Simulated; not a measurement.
# Zn2P2Yb, r2SCAN: a self-consistent calculation at fixed positions

Program: an electronic-structure code (development build), plane waves with its own PAW datasets. The cell is a slab in vacuum. It was generated, and needn't be a real material.

## Input

Lengths are in Å, energies in eV and positions fractional. Keys for the starting density, mixing and convergence are left out.

```yaml
crystal:
  lattice:
    - [9.958394, 0.0, 0.0]
    - [0.022135, 4.108483, 0.0]
    - [0.0, 0.0, 15.108079]
  atoms:
    - { symbol: Zn, position: [0.458472, 0.878422, 0.075227] }
    - { symbol: Zn, position: [0.653189, 0.356822, 0.014106] }
    - { symbol: P, position: [0.87969, 0.41667, 0.102427] }
    - { symbol: P, position: [0.498473, 0.341883, 0.145896] }
    - { symbol: Yb, position: [0.17676, 0.350832, 0.12629], spin: 1.0 }
kpoints:
  mp_grid: { grid: [2, 5, 1], shift: [0.5, 0.0, 0.0] }
magnetization:
  spin_polarized: true
scf:
  occupations: { method: fermi_dirac }
hamiltonian:
  pseudopotentials: { kind: paw }
  xc: r2scan
basis:
  ecutwfc: 500
```

## Result

- Free energy: -21971.1178 eV per cell, -4394.2236 eV per atom (its zero depends on the PAW datasets)
- Energy extrapolated to zero smearing: -21971.0432 eV per cell
- Valence electrons: 58
- k-points at the start of the run: 5
- Spin: collinear
- Total spin moment of the cell: about -0.1 μB

Electrons near each atom are the smooth valence density's integral over a sphere (radii in Å: Zn 1.40, P 1.39, Yb 1.40). The spheres may overlap, only waves up to 11 Å⁻¹ are summed, and the values aren't ionic charges. The spin moments are the program's own, from other spheres that don't overlap.

| Atom | Electrons | Spin moment, μB |
|---|---|---|
| Zn 1 | 11.22 | 0.02 |
| Zn 2 | 10.92 | 0.11 |
| P 3 | 3.99 | -0.73 |
| P 4 | 4.39 | 0.14 |
| Yb 5 | 21.89 | 0.04 |

Long-wave Fourier components of the smooth valence density, as its integral over the cell times exp(-iG·r), in electrons:

| h k l | d, Å | Re | Im |
|---|---|---|---|
| 0 0 1 | 15.108 | 45.5 | -29.9 |
| 1 0 0 | 9.958 | -8.82 | -10.7 |
| 1 0 1 | 8.315 | -22.1 | -4.86 |
| 1 0 -1 | 8.315 | 3.67 | -5.09 |
| 0 0 2 | 7.554 | 17.3 | -41.6 |
| 1 0 2 | 6.018 | -27.6 | 9.14 |
| 1 0 -2 | 6.018 | 6.89 | 6.92 |
| 0 0 3 | 5.036 | -7.87 | -31.8 |
| 2 0 0 | 4.979 | -3.08 | -16.8 |
| 2 0 1 | 4.729 | -9.52 | -11.1 |
| 2 0 -1 | 4.729 | 5.76 | -15.3 |
| 1 0 3 | 4.494 | -21.9 | 23.6 |
| 1 0 -3 | 4.494 | -0.42 | 15.6 |
| 2 0 2 | 4.157 | -8.83 | -2.77 |

This state isn't known to be the ground state.
